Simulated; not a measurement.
# Sr2O5NH3, r2SCAN: a self-consistent calculation at fixed positions

Program: an electronic-structure code (development build), plane waves with its own PAW datasets. The cell is a crystal's, with a point defect. It was generated, and needn't be a real material.

## Input

Lengths are in Å, energies in eV and positions fractional. Keys for the starting density, mixing and convergence are left out.

```yaml
crystal:
  lattice:
    - [3.571943, 5.871483, 0.12895]
    - [-3.134725, 5.619055, 0.216539]
    - [-0.047199, 0.107486, 3.519353]
  atoms:
    - { symbol: Sr, position: [0.659035, 0.68278, 0.009581] }
    - { symbol: Sr, position: [0.322971, 0.346914, 0.997677] }
    - { symbol: O, position: [0.997069, 0.190262, 0.010405] }
    - { symbol: O, position: [0.185823, 0.811407, 0.996596] }
    - { symbol: O, position: [0.818781, 0.98765, 0.998365] }
    - { symbol: "N", position: [0.004698, 0.997591, 0.983293] }
    - { symbol: O, position: [0.465972, 0.996242, 0.477316] }
    - { symbol: O, position: [0.546759, 0.44577, 0.502364] }
    - { symbol: H, position: [0.300657, 0.007282, 0.509851] }
    - { symbol: H, position: [0.000447, 0.693625, 0.52164] }
    - { symbol: H, position: [0.690751, 0.303836, 0.519478] }
kpoints:
  mp_grid: { grid: [3, 3, 5], shift: [0.0, 0.0, 0.0] }
magnetization:
  spin_polarized: false
scf:
  occupations: { method: fermi_dirac, width: 0.1362 }
  lower_state_search: "off"
hamiltonian:
  pseudopotentials: { kind: paw }
  xc: r2scan
total_charge: 2
basis:
  ecutwfc: 500
```

## Result

- Free energy: -10395.2718 eV per cell, -945.0247 eV per atom (its zero depends on the PAW datasets)
- Energy extrapolated to zero smearing: -10395.0648 eV per cell
- Valence electrons: 56
- k-points at the start of the run: 23
- Spin: not polarised

Electrons near each atom are the smooth valence density's integral over a sphere (radii in Å: Sr 1.40, O 0.95, N 1.02, H 0.66). The spheres may overlap, only waves up to 11 Å⁻¹ are summed, and the values aren't ionic charges.

| Atom | Electrons |
|---|---|
| Sr 1 | 7.94 |
| Sr 2 | 7.92 |
| O 3 | 5.98 |
| O 4 | 5.97 |
| O 5 | 5.77 |
| N 6 | 6.67 |
| O 7 | 5.65 |
| O 8 | 5.74 |
| H 9 | 0.76 |
| H 10 | 0.40 |
| H 11 | 1.06 |

Long-wave Fourier components of the smooth valence density, as its integral over the cell times exp(-iG·r), in electrons:

| h k l | d, Å | Re | Im |
|---|---|---|---|
| 1 0 0 | 5.980 | -4.25 | -0.08 |
| 1 1 0 | 5.725 | 6.35 | -0.59 |
| 0 1 0 | 5.592 | 6.93 | -0.58 |
| 0 0 1 | 3.513 | 17.0 | -0.49 |
| 2 1 0 | 3.430 | 13.2 | -0.44 |
| 1 -1 0 | 3.345 | 12.4 | 1.31 |
| 1 2 0 | 3.211 | 2.63 | -0.15 |
| 1 1 1 | 3.081 | 4.55 | 2.19 |
| 0 1 1 | 3.052 | 5.53 | 1.82 |
| 1 0 1 | 3.037 | 15.1 | 0.10 |
| 1 0 -1 | 3.022 | 14.7 | -1.52 |
| 2 0 0 | 2.990 | 4.13 | -1.06 |
| 1 1 -1 | 2.915 | 6.09 | -0.11 |
| 0 1 -1 | 2.904 | 5.52 | 2.50 |

This state isn't known to be the ground state.
